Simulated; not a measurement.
# K2Sb2Zn2, r2SCAN: a self-consistent calculation at fixed positions

Program: an electronic-structure code (development build), plane waves with its own PAW datasets. The cell is a known structure type with other elements put in, at an estimated volume. It was generated, and needn't be a real material.

## Input

Lengths are in Å, energies in eV and positions fractional. Keys for the starting density, mixing and convergence are left out.

```yaml
crystal:
  lattice:
    - [4.695857, 0.0, 0.0]
    - [0.0, 4.695857, 0.0]
    - [0.0, 0.0, 8.238293]
  atoms:
    - { symbol: K, position: [0.0, 0.5, 0.656] }
    - { symbol: K, position: [0.5, 0.0, 0.344] }
    - { symbol: Sb, position: [0.0, 0.5, 0.196] }
    - { symbol: Sb, position: [0.5, 0.0, 0.804] }
    - { symbol: Zn, position: [0.0, 0.0, 0.0] }
    - { symbol: Zn, position: [0.5, 0.5, 0.0] }
kpoints:
  mp_grid: { grid: [4, 4, 3], shift: [0.5, 0.5, 0.0] }
magnetization:
  spin_polarized: false
scf:
  occupations: { method: fermi_dirac }
  lower_state_search: "off"
hamiltonian:
  pseudopotentials: { kind: paw }
  xc: r2scan
basis:
  ecutwfc: 500
```

## Result

- Free energy: -22737.3929 eV per cell, -3789.5655 eV per atom (its zero depends on the PAW datasets)
- Energy extrapolated to zero smearing: -22737.3920 eV per cell
- Valence electrons: 72
- k-points at the start of the run: 6
- Spin: not polarised

Electrons near each atom are the smooth valence density's integral over a sphere (radii in Å: K 1.40, Sb 1.40, Zn 1.40). The spheres may overlap, only waves up to 11 Å⁻¹ are summed, and the values aren't ionic charges.

| Atom | Electrons |
|---|---|
| K 1 | 7.87 |
| K 2 | 7.87 |
| Sb 3 | 13.14 |
| Sb 4 | 13.14 |
| Zn 5 | 11.03 |
| Zn 6 | 11.03 |

Long-wave Fourier components of the smooth valence density, as the integral over the cell of the density times exp(-iG·r), in electrons:

| h k l | d, Å | Re | Im |
|---|---|---|---|
| 0 0 1 | 8.238 | 22.9 | 0.00 |
| 0 0 2 | 4.119 | -2.90 | 0.00 |
| 0 1 1 | 4.080 | 0.00 | 10.5 |
| 0 1 -1 | 4.080 | 0.00 | -10.5 |
| 1 0 1 | 4.080 | 0.00 | -10.5 |
| 1 0 -1 | 4.080 | 0.00 | 10.5 |
| 1 1 0 | 3.321 | -12.5 | 0.00 |
| 1 -1 0 | 3.321 | -12.5 | 0.00 |
| 0 1 2 | 3.097 | 0.00 | 21.0 |
| 0 1 -2 | 3.097 | 0.00 | -21.0 |
| 1 0 2 | 3.097 | 0.00 | -21.0 |
| 1 0 -2 | 3.097 | 0.00 | 21.0 |
| 1 1 1 | 3.080 | 16.9 | 0.00 |
| 1 1 -1 | 3.080 | 16.9 | 0.00 |

This state isn't known to be the ground state.
